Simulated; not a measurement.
# VCl2, a composed functional: a self-consistent calculation at fixed positions

Program: an electronic-structure code (development build), plane waves with its own PAW datasets. The cell is a known structure type with other elements put in, at an estimated volume. It was generated, and needn't be a real material.

## Input

Lengths are in Å, energies in eV and positions fractional. Keys for the starting density, mixing and convergence are left out.

```yaml
crystal:
  lattice:
    - [1.140117, -3.505801, 0.0]
    - [0.0, 1.938286, -3.135852]
    - [5.960131, 0.0, 0.0]
  atoms:
    - { symbol: V, position: [0.0, 0.0, 0.0], spin: 2.0 }
    - { symbol: Cl, position: [0.5, 0.75, 0.75] }
    - { symbol: Cl, position: [0.5, 0.25, 0.25] }
kpoints:
  mp_grid: { grid: [4, 4, 2], shift: [0, 0, 0] }
magnetization:
  spin_polarized: true
scf:
  occupations: { method: fermi_dirac, width: 0.0189 }
hamiltonian:
  pseudopotentials: { kind: paw }
  xc: { preset: r2scan0, exx: 0.393 }
basis:
  ecutwfc: 500
```

## Result

The hybrid ran on the mesh above. Its free energy and density were then corrected to a 6×6×3 mesh, by adding the change that an r2SCAN run showed between the two meshes.

- Free energy: -5087.5999 eV per cell, -1695.8666 eV per atom (its zero depends on the PAW datasets)
- Valence electrons: 27
- k-points at the start of the run: 14
- Spin: collinear
- Total spin moment of the cell: about 3.0 μB

Electrons near each atom are the smooth valence density's integral over a sphere (radii in Å: V 1.40, Cl 1.28). The spheres may overlap, only waves up to 11 Å⁻¹ are summed, and the values aren't ionic charges. The spin moments are the program's own, from other spheres that don't overlap.

| Atom | Electrons | Spin moment, μB |
|---|---|---|
| V 1 | 11.80 | 2.60 |
| Cl 2 | 6.30 | 0.00 |
| Cl 3 | 6.30 | 0.00 |

Long-wave Fourier components of the smooth valence density, as the integral over the cell of the density times exp(-iG·r), in electrons:

| h k l | d, Å | Re | Im |
|---|---|---|---|
| 0 0 1 | 5.567 | 11.0 | 0.00 |
| 0 1 0 | 3.136 | 8.55 | 0.00 |
| 1 -1 0 | 3.136 | 8.55 | 0.00 |
| 1 0 1 | 3.136 | 8.55 | 0.00 |
| 0 1 1 | 2.982 | 1.32 | 0.00 |
| 1 -1 1 | 2.982 | 1.32 | 0.00 |
| 1 0 0 | 2.982 | 1.32 | 0.00 |
| 0 0 2 | 2.784 | 1.71 | 0.00 |
| 0 1 -1 | 2.536 | 12.6 | 0.00 |
| 1 0 2 | 2.536 | 12.6 | 0.00 |
| 1 -1 -1 | 2.536 | 12.6 | 0.00 |
| 0 1 2 | 2.308 | 6.68 | 0.00 |
| 1 -1 2 | 2.308 | 6.68 | 0.00 |
| 1 0 -1 | 2.308 | 6.68 | 0.00 |

This state isn't known to be the ground state. The atoms' spin moments are those before the correction to the finer mesh.
